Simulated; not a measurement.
# Rh3Cr3As2H, r2SCAN: a self-consistent calculation at fixed positions

Program: an electronic-structure code (development build), plane waves with its own PAW datasets. The cell is a crystal's, with a point defect. It was generated, and needn't be a real material.

## Input

Lengths are in Å, energies in eV and positions fractional. Keys for the starting density, mixing and convergence are left out.

```yaml
crystal:
  lattice:
    - [6.159241, -0.057448, 0.028136]
    - [-3.129372, 5.348783, 0.067132]
    - [0.016386, 0.054606, 3.582031]
  atoms:
    - { symbol: Rh, position: [0.281941, 0.973376, 0.994752] }
    - { symbol: Rh, position: [0.727056, 0.71823, 0.078879] }
    - { symbol: Rh, position: [0.027232, 0.27658, 0.988852] }
    - { symbol: Cr, position: [0.56541, 0.051338, 0.471786] }
    - { symbol: Cr, position: [0.432298, 0.395845, 0.463396] }
    - { symbol: Cr, position: [0.02892, 0.640178, 0.434869] }
    - { symbol: As, position: [0.003042, 0.033616, 0.642042] }
    - { symbol: As, position: [0.327249, 0.679451, 0.003616] }
    - { symbol: H, position: [0.680984, 0.366055, 0.945876] }
kpoints:
  mp_grid: { grid: [4, 4, 5], shift: [0.5, 0.0, 0.0] }
magnetization:
  spin_polarized: false
scf:
  occupations: { method: fermi_dirac, width: 0.0328 }
  lower_state_search: "off"
hamiltonian:
  pseudopotentials: { kind: paw }
  xc: r2scan
total_charge: -1
basis:
  ecutwfc: 500
```

## Result

- Free energy: -39112.0611 eV per cell, -4345.7846 eV per atom (its zero depends on the PAW datasets)
- Energy extrapolated to zero smearing: -39112.0398 eV per cell
- Valence electrons: 125
- k-points at the start of the run: 40
- Spin: not polarised

Electrons near each atom are the smooth valence density's integral over a sphere (radii in Å: Rh 1.40, Cr 1.40, As 1.40, H 0.66). The spheres may overlap, only waves up to 11 Å⁻¹ are summed, and the values aren't ionic charges.

| Atom | Electrons |
|---|---|
| Rh 1 | 17.41 |
| Rh 2 | 16.75 |
| Rh 3 | 17.31 |
| Cr 4 | 13.56 |
| Cr 5 | 13.53 |
| Cr 6 | 13.71 |
| As 7 | 15.74 |
| As 8 | 15.76 |
| H 9 | 0.52 |

Long-wave Fourier components of the smooth valence density, as its integral over the cell times exp(-iG·r), in electrons:

| h k l | d, Å | Re | Im |
|---|---|---|---|
| 1 -1 0 | 5.373 | 4.39 | 2.72 |
| 0 1 0 | 5.317 | 9.71 | 8.79 |
| 1 0 0 | 5.286 | 5.64 | -15.6 |
| 0 0 1 | 3.581 | 9.95 | -4.29 |
| 1 -2 0 | 3.098 | -14.8 | -0.92 |
| 2 -1 0 | 3.079 | 3.27 | 20.1 |
| 1 1 0 | 3.047 | -0.78 | -4.84 |
| 0 1 1 | 3.013 | 8.89 | 23.8 |
| 1 0 1 | 2.997 | 8.53 | -0.46 |
| 1 -1 -1 | 2.990 | 4.65 | 8.44 |
| 1 -1 1 | 2.970 | -4.57 | 18.3 |
| 1 0 -1 | 2.933 | -0.20 | -18.4 |
| 0 1 -1 | 2.929 | -8.73 | 0.92 |
| 2 -2 0 | 2.687 | 16.1 | 3.86 |

This state isn't known to be the ground state.
